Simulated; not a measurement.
# N2OH3, r2SCAN: a self-consistent calculation at fixed positions

Program: an electronic-structure code (development build), plane waves with its own PAW datasets. The system is an isolated atom, molecule or cluster in a periodic box.

## Input

Lengths are in Å, energies in eV and positions fractional. Keys for the starting density, mixing and convergence are left out.

```yaml
crystal:
  lattice:
    - [10.928509, 0.0, 0.0]
    - [0.0, 9.776538, 0.0]
    - [0.0, 0.0, 10.384553]
  atoms:
    - { symbol: "N", position: [0.435316864, 0.50989459, 0.41271604], spin: 0.0 }
    - { symbol: O, position: [0.557673036, 0.494100998, 0.408828832], spin: 0.0 }
    - { symbol: "N", position: [0.601419769, 0.450263423, 0.519849522], spin: 1.0 }
    - { symbol: H, position: [0.416441176, 0.580367477, 0.485430736], spin: 0.0 }
    - { symbol: H, position: [0.398580231, 0.419632523, 0.439762947], spin: 0.0 }
    - { symbol: H, position: [0.576488483, 0.517433923, 0.591171168], spin: 0.0 }
kpoints:
  mp_grid: { grid: [1, 1, 1], shift: [0.0, 0.0, 0.0] }
magnetization:
  spin_polarized: true
scf:
  occupations: { method: gaussian, width: 0.0456 }
hamiltonian:
  pseudopotentials: { kind: paw }
  xc: r2scan
basis:
  ecutwfc: 500
```

## Result

- Free energy: -1380.9924 eV per cell, -230.1654 eV per atom (its zero depends on the PAW datasets)
- Energy extrapolated to zero smearing: -1380.9924 eV per cell
- Valence electrons: 19
- k-points at the start of the run: 1
- Spin: collinear
- Total spin moment of the cell: about 1.0 μB

Electrons near each atom are the smooth valence density's integral over a sphere (radii in Å: N 1.02, O 0.95, H 0.66). The spheres may overlap, only waves up to 11 Å⁻¹ are summed, and the values aren't ionic charges. The spin moments are the program's own, from other spheres that don't overlap.

| Atom | Electrons | Spin moment, μB |
|---|---|---|
| N 1 | 5.64 | 0.01 |
| O 2 | 6.13 | 0.09 |
| N 3 | 5.31 | 0.23 |
| H 4 | 0.93 | 0.00 |
| H 5 | 0.99 | 0.00 |
| H 6 | 0.97 | 0.00 |

Long-wave Fourier components of the smooth valence density, as its integral over the cell times exp(-iG·r), in electrons:

| h k l | d, Å | Re | Im |
|---|---|---|---|
| 1 0 0 | 10.928 | -16.2 | 2.59 |
| 0 0 1 | 10.385 | -16.4 | -5.17 |
| 0 1 0 | 9.777 | -17.8 | -1.37 |
| 1 0 1 | 7.528 | 13.2 | 2.25 |
| 1 0 -1 | 7.528 | 14.6 | -7.13 |
| 1 1 0 | 7.286 | 16.3 | -1.41 |
| 1 -1 0 | 7.286 | 14.1 | -3.43 |
| 0 1 1 | 7.118 | 15.4 | 6.29 |
| 0 1 -1 | 7.118 | 15.1 | -3.65 |
| 1 1 1 | 5.965 | -13.5 | -3.16 |
| 1 1 -1 | 5.965 | -14.5 | 5.78 |
| 1 -1 1 | 5.965 | -11.3 | -1.29 |
| 1 -1 -1 | 5.965 | -12.7 | 7.80 |
| 2 0 0 | 5.464 | 9.36 | -3.82 |

This state isn't known to be the ground state.
